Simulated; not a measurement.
# PtCs2Cl6N, r2SCAN50: a self-consistent calculation at fixed positions

Program: an electronic-structure code (development build), plane waves with its own PAW datasets. The cell is a crystal's, with a point defect. It was generated, and needn't be a real material.

## Input

Lengths are in Å, energies in eV and positions fractional. Keys for the starting density, mixing and convergence are left out.

```yaml
crystal:
  lattice:
    - [-0.020966, 5.226123, 5.152441]
    - [5.073426, 0.065997, 5.065477]
    - [5.269393, 5.335126, -0.12997]
  atoms:
    - { symbol: Pt, position: [0.020143, 0.991279, 0.001022] }
    - { symbol: Cs, position: [0.239737, 0.274246, 0.258107] }
    - { symbol: Cs, position: [0.754983, 0.754478, 0.76345] }
    - { symbol: Cl, position: [0.74268, 0.262713, 0.226594] }
    - { symbol: Cl, position: [0.223985, 0.78912, 0.218915] }
    - { symbol: Cl, position: [0.222696, 0.781276, 0.761703] }
    - { symbol: Cl, position: [0.778527, 0.228178, 0.760029] }
    - { symbol: Cl, position: [0.244224, 0.233861, 0.768303] }
    - { symbol: Cl, position: [0.779469, 0.732999, 0.24763] }
    - { symbol: "N", position: [0.604543, 0.422343, 0.492294] }
kpoints:
  mp_grid: { grid: [2, 2, 2], shift: [0, 0, 0] }
magnetization:
  spin_polarized: false
scf:
  occupations: { method: fermi_dirac }
hamiltonian:
  pseudopotentials: { kind: paw }
  xc: r2scan50
basis:
  ecutwfc: 500
```

## Result

The hybrid ran on the mesh above. Its free energy and density were then corrected to a 3×3×3 mesh, by adding the change that an r2SCAN run showed between the two meshes.

- Free energy: -30789.8887 eV per cell, -3078.9889 eV per atom (its zero depends on the PAW datasets)
- Valence electrons: 83
- k-points at the start of the run: 8
- Spin: not polarised

Electrons near each atom are the smooth valence density's integral over a sphere (radii in Å: Pt 1.40, Cs 1.40, Cl 1.28, N 1.02). The spheres may overlap, only waves up to 11 Å⁻¹ are summed, and the values aren't ionic charges.

| Atom | Electrons |
|---|---|
| Pt 1 | 16.88 |
| Cs 2 | 6.68 |
| Cs 3 | 6.68 |
| Cl 4 | 6.16 |
| Cl 5 | 6.32 |
| Cl 6 | 6.20 |
| Cl 7 | 6.19 |
| Cl 8 | 6.18 |
| Cl 9 | 6.13 |
| N 10 | 4.06 |

Long-wave Fourier components of the smooth valence density, as its integral over the cell times exp(-iG·r), in electrons:

| h k l | d, Å | Re | Im |
|---|---|---|---|
| 0 0 1 | 6.173 | 15.0 | -0.20 |
| 1 0 0 | 6.005 | 16.6 | 0.72 |
| 1 1 1 | 5.969 | 14.0 | -0.64 |
| 0 1 0 | 5.869 | 13.6 | -1.40 |
| 1 0 1 | 5.245 | 17.7 | -4.15 |
| 0 1 1 | 5.176 | 18.1 | 6.66 |
| 1 1 0 | 5.170 | 18.2 | -2.25 |
| 1 1 2 | 3.747 | 16.1 | -4.73 |
| 1 0 -1 | 3.737 | 15.0 | -4.30 |
| 0 1 -1 | 3.696 | 15.6 | 0.23 |
| 2 1 1 | 3.669 | 14.5 | -4.18 |
| 1 -1 0 | 3.624 | 13.6 | -8.62 |
| 1 2 1 | 3.584 | 15.0 | -0.84 |
| 1 0 2 | 3.204 | 5.95 | 0.04 |

This state isn't known to be the ground state.
